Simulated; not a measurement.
# V3Cl10Mg2, PBE: a self-consistent calculation at fixed positions

Program: an electronic-structure code (development build), plane waves with its own PAW datasets. The cell is a stack of two films. It was generated, and needn't be a real material.

## Input

Lengths are in Å, energies in eV and positions fractional. Keys for the starting density, mixing and convergence are left out.

```yaml
crystal:
  lattice:
    - [3.549844, 0.034817, -0.020038]
    - [-1.714115, 6.377762, -0.094651]
    - [-0.082804, -0.24766, 14.570836]
  atoms:
    - { symbol: V, position: [0.870504, 0.339098, 0.045974] }
    - { symbol: V, position: [0.450535, 0.535784, 0.244497] }
    - { symbol: V, position: [0.086209, 0.787543, 0.426395] }
    - { symbol: Cl, position: [0.045066, 0.662665, 0.111634] }
    - { symbol: Cl, position: [0.654917, 0.894495, 0.31407] }
    - { symbol: Cl, position: [0.271498, 0.126682, 0.514226] }
    - { symbol: Cl, position: [0.297034, 0.221341, 0.150599] }
    - { symbol: Cl, position: [0.85071, 0.408718, 0.345321] }
    - { symbol: Cl, position: [0.500124, 0.654388, 0.544535] }
    - { symbol: Cl, position: [0.187007, 0.621991, 0.758744] }
    - { symbol: Cl, position: [0.633942, 0.512983, 0.952217] }
    - { symbol: Cl, position: [0.366535, 0.015539, 0.649621] }
    - { symbol: Cl, position: [0.815777, 0.917731, 0.852711] }
    - { symbol: Mg, position: [0.743667, 0.796899, 0.698069] }
    - { symbol: Mg, position: [0.237417, 0.709277, 0.903623] }
kpoints:
  mp_grid: { grid: [5, 3, 2], shift: [0.5, 0.5, 0.0] }
magnetization:
  spin_polarized: false
scf:
  occupations: { method: fermi_dirac }
  lower_state_search: "off"
hamiltonian:
  pseudopotentials: { kind: paw }
  xc: pbe
basis:
  ecutwfc: 420
```

## Result

- Free energy: -23389.4333 eV per cell, -1559.2956 eV per atom (its zero depends on the PAW datasets)
- Energy extrapolated to zero smearing: -23389.1491 eV per cell
- Valence electrons: 129
- k-points at the start of the run: 16
- Spin: not polarised

Electrons near each atom are the smooth valence density's integral over a sphere (radii in Å: V 1.40, Cl 1.28, Mg 1.40). The spheres may overlap, only waves up to 11 Å⁻¹ are summed, and the values aren't ionic charges.

| Atom | Electrons |
|---|---|
| V 1 | 12.39 |
| V 2 | 11.96 |
| V 3 | 11.77 |
| Cl 4 | 6.30 |
| Cl 5 | 6.24 |
| Cl 6 | 6.25 |
| Cl 7 | 6.29 |
| Cl 8 | 6.23 |
| Cl 9 | 6.25 |
| Cl 10 | 6.47 |
| Cl 11 | 6.54 |
| Cl 12 | 6.42 |
| Cl 13 | 6.38 |
| Mg 14 | 9.51 |
| Mg 15 | 9.61 |

Long-wave Fourier components of the smooth valence density, as its integral over the cell times exp(-iG·r), in electrons:

| h k l | d, Å | Re | Im |
|---|---|---|---|
| 0 0 1 | 14.564 | 2.34 | -6.69 |
| 0 0 2 | 7.282 | 0.32 | 3.16 |
| 0 1 0 | 6.392 | -14.9 | 28.4 |
| 0 1 -1 | 5.926 | -3.15 | -27.4 |
| 0 1 1 | 5.783 | -34.7 | 4.52 |
| 0 1 -2 | 4.885 | 17.8 | -9.96 |
| 0 0 3 | 4.855 | 4.71 | -2.25 |
| 0 1 2 | 4.726 | -17.9 | -9.97 |
| 0 1 -3 | 3.929 | -1.79 | 2.85 |
| 0 1 3 | 3.806 | -5.17 | -7.97 |
| 0 0 4 | 3.641 | 0.32 | 5.63 |
| 1 0 0 | 3.437 | 1.55 | -3.27 |
| 1 -1 0 | 3.403 | -2.15 | -2.32 |
| 1 0 -1 | 3.360 | 6.87 | 5.64 |

This state isn't known to be the ground state.
